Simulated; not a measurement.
# K4H15B4, LDA: a self-consistent calculation at fixed positions

Program: an electronic-structure code (development build), plane waves with its own PAW datasets. The cell is a crystal's, with a point defect. It was generated, and needn't be a real material.

## Input

Lengths are in Å, energies in eV and positions fractional. Keys for the starting density, mixing and convergence are left out.

```yaml
crystal:
  lattice:
    - [4.571522, -0.010852, -6.373453]
    - [-0.002455, 4.544553, 0.005986]
    - [4.549241, 0.005943, 6.357571]
  atoms:
    - { symbol: K, position: [0.248541, 0.259559, 0.49798] }
    - { symbol: K, position: [0.751956, 0.260986, 0.00095] }
    - { symbol: K, position: [0.244855, 0.74952, 0.001955] }
    - { symbol: K, position: [0.755199, 0.746702, 0.50563] }
    - { symbol: H, position: [0.049946, 0.536864, 0.200079] }
    - { symbol: H, position: [0.556803, 0.534259, 0.690906] }
    - { symbol: H, position: [0.147685, 0.250971, 0.803133] }
    - { symbol: H, position: [0.655646, 0.24163, 0.300456] }
    - { symbol: H, position: [0.063739, 0.971022, 0.200011] }
    - { symbol: H, position: [0.450164, 0.248611, 0.097696] }
    - { symbol: H, position: [0.949801, 0.254136, 0.589695] }
    - { symbol: H, position: [0.443434, 0.458217, 0.293589] }
    - { symbol: H, position: [0.937677, 0.456083, 0.787872] }
    - { symbol: H, position: [0.055976, 0.752651, 0.406234] }
    - { symbol: H, position: [0.558175, 0.744943, 0.902944] }
    - { symbol: H, position: [0.442769, 0.035445, 0.307922] }
    - { symbol: H, position: [0.95166, 0.034086, 0.808697] }
    - { symbol: H, position: [0.346208, 0.767829, 0.703324] }
    - { symbol: H, position: [0.841786, 0.741164, 0.207488] }
    - { symbol: B, position: [0.991106, 0.254439, 0.737759] }
    - { symbol: B, position: [0.5047, 0.257515, 0.25951] }
    - { symbol: B, position: [0.010139, 0.747002, 0.250263] }
    - { symbol: B, position: [0.495969, 0.745411, 0.757274] }
kpoints:
  mp_grid: { grid: [3, 4, 3], shift: [0.0, 0.0, 0.5] }
magnetization:
  spin_polarized: false
scf:
  occupations: { method: fermi_dirac, width: 0.0278 }
  lower_state_search: "off"
hamiltonian:
  pseudopotentials: { kind: paw }
  xc: lda
total_charge: -1
basis:
  ecutwfc: 420
```

## Result

- Free energy: -6819.9227 eV per cell, -296.5184 eV per atom (its zero depends on the PAW datasets)
- Energy extrapolated to zero smearing: -6819.9210 eV per cell
- Valence electrons: 64
- k-points at the start of the run: 19
- Spin: not polarised

Electrons near each atom are the smooth valence density's integral over a sphere (radii in Å: K 1.40, H 0.66, B 1.15). The spheres may overlap, only waves up to 11 Å⁻¹ are summed, and the values aren't ionic charges.

| Atom | Electrons |
|---|---|
| K 1 | 7.87 |
| K 2 | 7.87 |
| K 3 | 7.86 |
| K 4 | 7.87 |
| H 5 | 0.85 |
| H 6 | 0.74 |
| H 7 | 0.80 |
| H 8 | 0.84 |
| H 9 | 0.77 |
| H 10 | 0.78 |
| H 11 | 0.86 |
| H 12 | 0.85 |
| H 13 | 0.83 |
| H 14 | 0.81 |
| H 15 | 0.86 |
| H 16 | 0.76 |
| H 17 | 0.76 |
| H 18 | 0.84 |
| H 19 | 0.74 |
| B 20 | 3.90 |
| B 21 | 3.86 |
| B 22 | 3.77 |
| B 23 | 3.49 |

Long-wave Fourier components of the smooth valence density, as its integral over the cell times exp(-iG·r), in electrons:

| h k l | d, Å | Re | Im |
|---|---|---|---|
| 1 0 0 | 7.427 | 1.23 | -0.27 |
| 0 0 1 | 7.402 | -0.10 | -0.56 |
| 1 0 -1 | 6.365 | 0.04 | -0.55 |
| 1 0 1 | 4.560 | -0.90 | 0.66 |
| 0 1 0 | 4.545 | -1.95 | -0.27 |
| 1 -1 0 | 3.881 | 0.27 | -0.94 |
| 0 1 1 | 3.874 | 0.11 | -0.23 |
| 1 1 0 | 3.872 | 0.98 | -0.18 |
| 0 1 -1 | 3.872 | 0.36 | 0.97 |
| 2 0 -1 | 3.853 | 1.04 | -0.30 |
| 1 0 -2 | 3.842 | -0.40 | 1.22 |
| 2 0 0 | 3.713 | -10.4 | 0.34 |
| 1 -1 -1 | 3.703 | -10.2 | -1.12 |
| 0 0 2 | 3.701 | 10.1 | 0.12 |

This state isn't known to be the ground state.
